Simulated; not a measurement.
# Cs4Br4, PBE: a self-consistent calculation at fixed positions

Program: an electronic-structure code (development build), plane waves with its own PAW datasets. The cell is a slab in vacuum. It was generated, and needn't be a real material.

## Input

Lengths are in Å, energies in eV and positions fractional. Keys for the starting density, mixing and convergence are left out.

```yaml
crystal:
  lattice:
    - [4.829215, 0.0, 0.0]
    - [-0.066957, 6.78813, 0.0]
    - [0.0, 0.0, 17.007292]
  atoms:
    - { symbol: Cs, position: [0.734963, 0.227761, 0.0768] }
    - { symbol: Cs, position: [0.26427, 0.720023, 0.216268] }
    - { symbol: Cs, position: [0.768551, 0.285849, 0.351448] }
    - { symbol: Cs, position: [0.208934, 0.760627, 0.492437] }
    - { symbol: Br, position: [0.833817, 0.762501, 0.062312] }
    - { symbol: Br, position: [0.217019, 0.22296, 0.189389] }
    - { symbol: Br, position: [0.650729, 0.750469, 0.375101] }
    - { symbol: Br, position: [0.212284, 0.262511, 0.50422] }
kpoints:
  mp_grid: { grid: [4, 3, 1], shift: [0.0, 0.5, 0.0] }
magnetization:
  spin_polarized: false
scf:
  occupations: { method: fermi_dirac }
  lower_state_search: "off"
hamiltonian:
  pseudopotentials: { kind: paw }
  xc: pbe
basis:
  ecutwfc: 420
```

## Result

- Free energy: -33827.9937 eV per cell, -4228.4992 eV per atom (its zero depends on the PAW datasets)
- Energy extrapolated to zero smearing: -33827.9937 eV per cell
- Valence electrons: 64
- k-points at the start of the run: 7
- Spin: not polarised

Electrons near each atom are the smooth valence density's integral over a sphere (radii in Å: Cs 1.40, Br 1.40). The spheres may overlap, only waves up to 11 Å⁻¹ are summed, and the values aren't ionic charges.

| Atom | Electrons |
|---|---|
| Cs 1 | 6.74 |
| Cs 2 | 6.71 |
| Cs 3 | 6.71 |
| Cs 4 | 6.74 |
| Br 5 | 6.09 |
| Br 6 | 6.17 |
| Br 7 | 6.19 |
| Br 8 | 6.09 |

Long-wave Fourier components of the smooth valence density, as its integral over the cell times exp(-iG·r), in electrons:

| h k l | d, Å | Re | Im |
|---|---|---|---|
| 0 0 1 | 17.007 | -7.08 | -33.4 |
| 0 0 2 | 8.504 | 9.23 | -4.34 |
| 0 1 0 | 6.788 | -0.39 | 0.18 |
| 0 1 1 | 6.304 | 1.93 | -1.16 |
| 0 1 -1 | 6.304 | 2.61 | -2.83 |
| 0 0 3 | 5.669 | -7.98 | -10.7 |
| 0 1 2 | 5.305 | -1.63 | -1.11 |
| 0 1 -2 | 5.305 | 4.63 | 3.65 |
| 1 0 0 | 4.829 | 2.94 | -1.28 |
| 1 0 1 | 4.645 | 2.70 | 10.3 |
| 1 0 -1 | 4.645 | -0.15 | 9.64 |
| 0 1 3 | 4.351 | -0.92 | -0.38 |
| 0 1 -3 | 4.351 | -1.02 | 2.01 |
| 0 0 4 | 4.252 | 2.58 | -3.32 |

This state isn't known to be the ground state.
